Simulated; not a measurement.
# Mn2Cr4O8, PBEsol: a self-consistent calculation at fixed positions

Program: an electronic-structure code (development build), plane waves with its own PAW datasets. The cell is a known structure type with other elements put in, at an estimated volume. It was generated, and needn't be a real material.

## Input

Lengths are in Å, energies in eV and positions fractional. Keys for the starting density, mixing and convergence are left out.

```yaml
crystal:
  lattice:
    - [0.0, 4.15580515, 4.15580515]
    - [4.15580515, 0.0, 4.15580515]
    - [4.15580515, 4.15580515, 0.0]
  atoms:
    - { symbol: Mn, position: [0.125, 0.125, 0.125] }
    - { symbol: Mn, position: [0.875, 0.875, 0.875] }
    - { symbol: Cr, position: [0.5, 0.5, 0.5] }
    - { symbol: Cr, position: [0.0, 0.5, 0.5] }
    - { symbol: Cr, position: [0.5, 0.5, 0.0] }
    - { symbol: Cr, position: [0.5, 0.0, 0.5] }
    - { symbol: O, position: [0.2614, 0.2614, 0.2614] }
    - { symbol: O, position: [0.2842, 0.7386, 0.7386] }
    - { symbol: O, position: [0.2614, 0.2614, 0.7158] }
    - { symbol: O, position: [0.7386, 0.2842, 0.7386] }
    - { symbol: O, position: [0.7158, 0.2614, 0.2614] }
    - { symbol: O, position: [0.7386, 0.7386, 0.7386] }
    - { symbol: O, position: [0.2614, 0.7158, 0.2614] }
    - { symbol: O, position: [0.7386, 0.7386, 0.2842] }
kpoints:
  mp_grid: { grid: [4, 4, 4], shift: [0.0, 0.0, 0.0] }
magnetization:
  spin_polarized: false
scf:
  occupations: { method: fermi_dirac, width: 0.0214 }
  lower_state_search: "off"
hamiltonian:
  pseudopotentials: { kind: paw }
  xc: pbesol
basis:
  ecutwfc: 420
```

## Result

- Free energy: -25618.5650 eV per cell, -1829.8975 eV per atom (its zero depends on the PAW datasets)
- Energy extrapolated to zero smearing: -25618.5484 eV per cell
- Valence electrons: 134
- k-points at the start of the run: 8
- Spin: not polarised

Electrons near each atom are the smooth valence density's integral over a sphere (radii in Å: Mn 1.40, Cr 1.40, O 0.95). The spheres may overlap, only waves up to 11 Å⁻¹ are summed, and the values aren't ionic charges.

| Atom | Electrons |
|---|---|
| Mn 1 | 14.85 |
| Mn 2 | 14.85 |
| Cr 3 | 14.23 |
| Cr 4 | 14.23 |
| Cr 5 | 14.23 |
| Cr 6 | 14.23 |
| O 7 | 5.71 |
| O 8 | 5.71 |
| O 9 | 5.71 |
| O 10 | 5.71 |
| O 11 | 5.71 |
| O 12 | 5.71 |
| O 13 | 5.71 |
| O 14 | 5.71 |

Long-wave Fourier components of the smooth valence density, as its integral over the cell times exp(-iG·r), in electrons:

| h k l | d, Å | Re | Im |
|---|---|---|---|
| 0 0 1 | 4.799 | -9.91 | 0.00 |
| 0 1 0 | 4.799 | -9.91 | 0.00 |
| 1 0 0 | 4.799 | -9.91 | 0.00 |
| 1 1 1 | 4.799 | 9.91 | 0.00 |
| 0 1 -1 | 2.939 | 21.1 | 0.00 |
| 1 0 -1 | 2.939 | 21.1 | 0.00 |
| 1 1 2 | 2.939 | -21.1 | 0.00 |
| 1 2 1 | 2.939 | -21.1 | 0.00 |
| 1 -1 0 | 2.939 | 21.1 | 0.00 |
| 2 1 1 | 2.939 | -21.1 | 0.00 |
| 0 1 2 | 2.506 | -28.3 | 0.00 |
| 0 2 1 | 2.506 | -28.3 | 0.00 |
| 1 0 2 | 2.506 | -28.3 | 0.00 |
| 1 1 -1 | 2.506 | 28.3 | 0.00 |

This state isn't known to be the ground state.
